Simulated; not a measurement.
# Hg2, r2SCAN: a self-consistent calculation at fixed positions

Program: an electronic-structure code (development build), plane waves with its own PAW datasets. The system is an isolated atom, molecule or cluster in a periodic box.

## Input

Lengths are in Å, energies in eV and positions fractional. Keys for the starting density, mixing and convergence are left out.

```yaml
crystal:
  lattice:
    - [10.313143, 0.0, 0.0]
    - [0.0, 10.460098, 0.0]
    - [0.0, 0.0, 11.065857]
  atoms:
    - { symbol: Hg, position: [0.495805, 0.317649, 0.913315] }
    - { symbol: Hg, position: [0.308367, 0.30551, 0.020309] }
kpoints:
  mp_grid: { grid: [1, 1, 1], shift: [0.0, 0.0, 0.0] }
magnetization:
  spin_polarized: false
scf:
  occupations: { method: gaussian, width: 0.0109 }
  lower_state_search: "off"
hamiltonian:
  pseudopotentials: { kind: paw }
  xc: r2scan
basis:
  ecutwfc: 500
```

## Result

- Free energy: -27652.8623 eV per cell, -13826.4311 eV per atom (its zero depends on the PAW datasets)
- Energy extrapolated to zero smearing: -27652.8623 eV per cell
- Valence electrons: 40
- k-points at the start of the run: 1
- Spin: not polarised

Electrons near each atom are the smooth valence density's integral over a sphere (radii in Å: Hg 1.40). The spheres may overlap, only waves up to 11 Å⁻¹ are summed, and the values aren't ionic charges.

| Atom | Electrons |
|---|---|
| Hg 1 | 18.81 |
| Hg 2 | 18.81 |

Long-wave Fourier components of the smooth valence density, as its integral over the cell times exp(-iG·r), in electrons:

| h k l | d, Å | Re | Im |
|---|---|---|---|
| 0 0 1 | 11.066 | 35.5 | 7.51 |
| 0 1 0 | 10.460 | -14.4 | -35.5 |
| 1 0 0 | 10.313 | -25.9 | -18.3 |
| 0 1 1 | 7.601 | -6.25 | -34.7 |
| 0 1 -1 | 7.601 | -19.2 | -28.4 |
| 1 0 1 | 7.545 | -24.2 | -26.2 |
| 1 0 -1 | 7.545 | -20.2 | -8.68 |
| 1 1 0 | 7.344 | -6.70 | 28.8 |
| 1 -1 0 | 7.344 | 26.3 | -16.8 |
| 1 1 1 | 6.119 | -14.3 | 30.7 |
| 1 1 -1 | 6.119 | -0.40 | 20.0 |
| 1 -1 1 | 6.119 | 32.4 | -12.2 |
| 1 -1 -1 | 6.119 | 15.8 | -15.6 |
| 0 0 2 | 5.533 | 24.6 | 10.9 |

This state isn't known to be the ground state.
